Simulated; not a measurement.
# Cu2Bi4O8, r2SCAN: a self-consistent calculation at fixed positions

Program: an electronic-structure code (development build), plane waves with its own PAW datasets. The cell is a slab in vacuum. It was generated, and needn't be a real material.

## Input

Lengths are in Å, energies in eV and positions fractional. Keys for the starting density, mixing and convergence are left out.

```yaml
crystal:
  lattice:
    - [6.648534, 0.0, 0.0]
    - [2.497337, -5.341911, 0.0]
    - [0.0, 0.0, 15.397189]
  atoms:
    - { symbol: Cu, position: [0.059797, 0.724836, 0.328924] }
    - { symbol: Cu, position: [0.080513, 0.171548, 0.347161] }
    - { symbol: Bi, position: [0.866852, 0.106897, 0.142798] }
    - { symbol: Bi, position: [0.553806, 0.816826, 0.27729] }
    - { symbol: Bi, position: [0.200194, 0.461304, 0.150917] }
    - { symbol: Bi, position: [0.513357, 0.794586, 0.003954] }
    - { symbol: O, position: [0.923457, 0.738818, 0.063489] }
    - { symbol: O, position: [0.741832, 0.380626, 0.296842] }
    - { symbol: O, position: [0.152196, 0.149315, 0.222445] }
    - { symbol: O, position: [0.330004, 0.081056, 0.382545] }
    - { symbol: O, position: [0.187815, 0.098859, 0.073134] }
    - { symbol: O, position: [0.773743, 0.827722, 0.373209] }
    - { symbol: O, position: [0.928286, 0.819196, 0.217634] }
    - { symbol: O, position: [0.384111, 0.557179, 0.309245] }
kpoints:
  mp_grid: { grid: [3, 4, 1], shift: [0.0, 0.0, 0.0] }
magnetization:
  spin_polarized: false
scf:
  occupations: { method: gaussian, width: 0.0328 }
  lower_state_search: "off"
hamiltonian:
  pseudopotentials: { kind: paw }
  xc: r2scan
basis:
  ecutwfc: 500
```

## Result

- Free energy: -67436.7970 eV per cell, -4816.9141 eV per atom (its zero depends on the PAW datasets)
- Energy extrapolated to zero smearing: -67436.7969 eV per cell
- Valence electrons: 146
- k-points at the start of the run: 7
- Spin: not polarised

Electrons near each atom are the smooth valence density's integral over a sphere (radii in Å: Cu 1.40, Bi 1.40, O 0.95). The spheres may overlap, only waves up to 11 Å⁻¹ are summed, and the values aren't ionic charges.

| Atom | Electrons |
|---|---|
| Cu 1 | 18.90 |
| Cu 2 | 19.37 |
| Bi 3 | 12.81 |
| Bi 4 | 12.71 |
| Bi 5 | 12.56 |
| Bi 6 | 12.54 |
| O 7 | 5.51 |
| O 8 | 5.43 |
| O 9 | 5.58 |
| O 10 | 5.68 |
| O 11 | 5.51 |
| O 12 | 5.58 |
| O 13 | 5.77 |
| O 14 | 5.47 |

Long-wave Fourier components of the smooth valence density, as its integral over the cell times exp(-iG·r), in electrons:

| h k l | d, Å | Re | Im |
|---|---|---|---|
| 0 0 1 | 15.397 | 10.3 | -106 |
| 0 0 2 | 7.699 | -34.0 | 16.2 |
| 1 0 0 | 6.023 | 28.6 | -14.4 |
| 1 0 1 | 5.609 | -19.4 | -25.8 |
| 1 0 -1 | 5.609 | 3.71 | 33.6 |
| 0 1 0 | 5.342 | 19.2 | 16.9 |
| 1 1 0 | 5.250 | -9.42 | -9.71 |
| 0 0 3 | 5.132 | 43.1 | -5.80 |
| 0 1 1 | 5.047 | 6.95 | -5.28 |
| 0 1 -1 | 5.047 | -5.90 | 15.7 |
| 1 1 1 | 4.969 | -1.68 | 1.25 |
| 1 1 -1 | 4.969 | -1.20 | -2.64 |
| 1 0 2 | 4.744 | -11.7 | 4.03 |
| 1 0 -2 | 4.744 | -22.9 | 2.88 |

This state isn't known to be the ground state.
